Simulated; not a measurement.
# Ta6Al2C4, PBE: a self-consistent calculation at fixed positions

Program: an electronic-structure code (development build), plane waves with its own PAW datasets. The cell is strained, with displaced atoms. It was generated, and needn't be a real material.

## Input

Lengths are in Å, energies in eV and positions fractional. Keys for the starting density, mixing and convergence are left out.

```yaml
crystal:
  lattice:
    - [1.523586, 2.661831, 0.023304]
    - [-1.565026, 2.685756, 0.008926]
    - [0.089043, 0.115235, 19.567728]
  atoms:
    - { symbol: Ta, position: [0.369481, 0.309042, 0.132975] }
    - { symbol: Ta, position: [0.653304, 0.646602, 0.632622] }
    - { symbol: Ta, position: [0.343584, 0.323983, 0.363993] }
    - { symbol: Ta, position: [0.672723, 0.66886, 0.860272] }
    - { symbol: Ta, position: [0.003697, 0.020239, 0.505419] }
    - { symbol: Ta, position: [0.003967, 0.951146, 0.994572] }
    - { symbol: Al, position: [0.046375, 0.992057, 0.748259] }
    - { symbol: Al, position: [0.005471, 0.985347, 0.246937] }
    - { symbol: C, position: [0.680502, 0.661946, 0.068138] }
    - { symbol: C, position: [0.327911, 0.334799, 0.567778] }
    - { symbol: C, position: [0.740541, 0.639041, 0.429125] }
    - { symbol: C, position: [0.311944, 0.309829, 0.928126] }
kpoints:
  mp_grid: { grid: [7, 7, 1], shift: [0.0, 0.0, 0.5] }
magnetization:
  spin_polarized: false
scf:
  occupations: { method: fermi_dirac }
  lower_state_search: "off"
hamiltonian:
  pseudopotentials: { kind: paw }
  xc: pbe
basis:
  ecutwfc: 420
```

## Result

- Free energy: -61678.4022 eV per cell, -5139.8669 eV per atom (its zero depends on the PAW datasets)
- Energy extrapolated to zero smearing: -61678.3526 eV per cell
- Valence electrons: 100
- k-points at the start of the run: 25
- Spin: not polarised

Electrons near each atom are the smooth valence density's integral over a sphere (radii in Å: Ta 1.40, Al 1.40, C 1.06). The spheres may overlap, only waves up to 11 Å⁻¹ are summed, and the values aren't ionic charges.

| Atom | Electrons |
|---|---|
| Ta 1 | 11.44 |
| Ta 2 | 11.49 |
| Ta 3 | 11.44 |
| Ta 4 | 11.42 |
| Ta 5 | 11.63 |
| Ta 6 | 11.56 |
| Al 7 | 2.22 |
| Al 8 | 2.18 |
| C 9 | 4.05 |
| C 10 | 4.21 |
| C 11 | 4.03 |
| C 12 | 4.10 |

Long-wave Fourier components of the smooth valence density, as the integral over the cell of the density times exp(-iG·r), in electrons:

| h k l | d, Å | Re | Im |
|---|---|---|---|
| 0 0 1 | 19.566 | -0.24 | 1.05 |
| 0 0 2 | 9.783 | 22.4 | -0.15 |
| 0 0 3 | 6.522 | -0.59 | 1.65 |
| 0 0 4 | 4.891 | -17.6 | -2.32 |
| 0 0 5 | 3.913 | 0.96 | 2.52 |
| 0 0 6 | 3.261 | 14.6 | 0.37 |
| 0 0 7 | 2.795 | 0.21 | 3.69 |
| 0 1 0 | 2.692 | -3.47 | -0.23 |
| 1 1 0 | 2.673 | -3.76 | 0.62 |
| 0 1 -1 | 2.668 | 12.9 | 3.01 |
| 0 1 1 | 2.667 | -10.6 | 1.85 |
| 1 0 0 | 2.656 | -3.70 | 0.62 |
| 1 1 1 | 2.653 | 11.5 | 3.24 |
| 1 1 -1 | 2.644 | -13.0 | 1.91 |

This state isn't known to be the ground state.
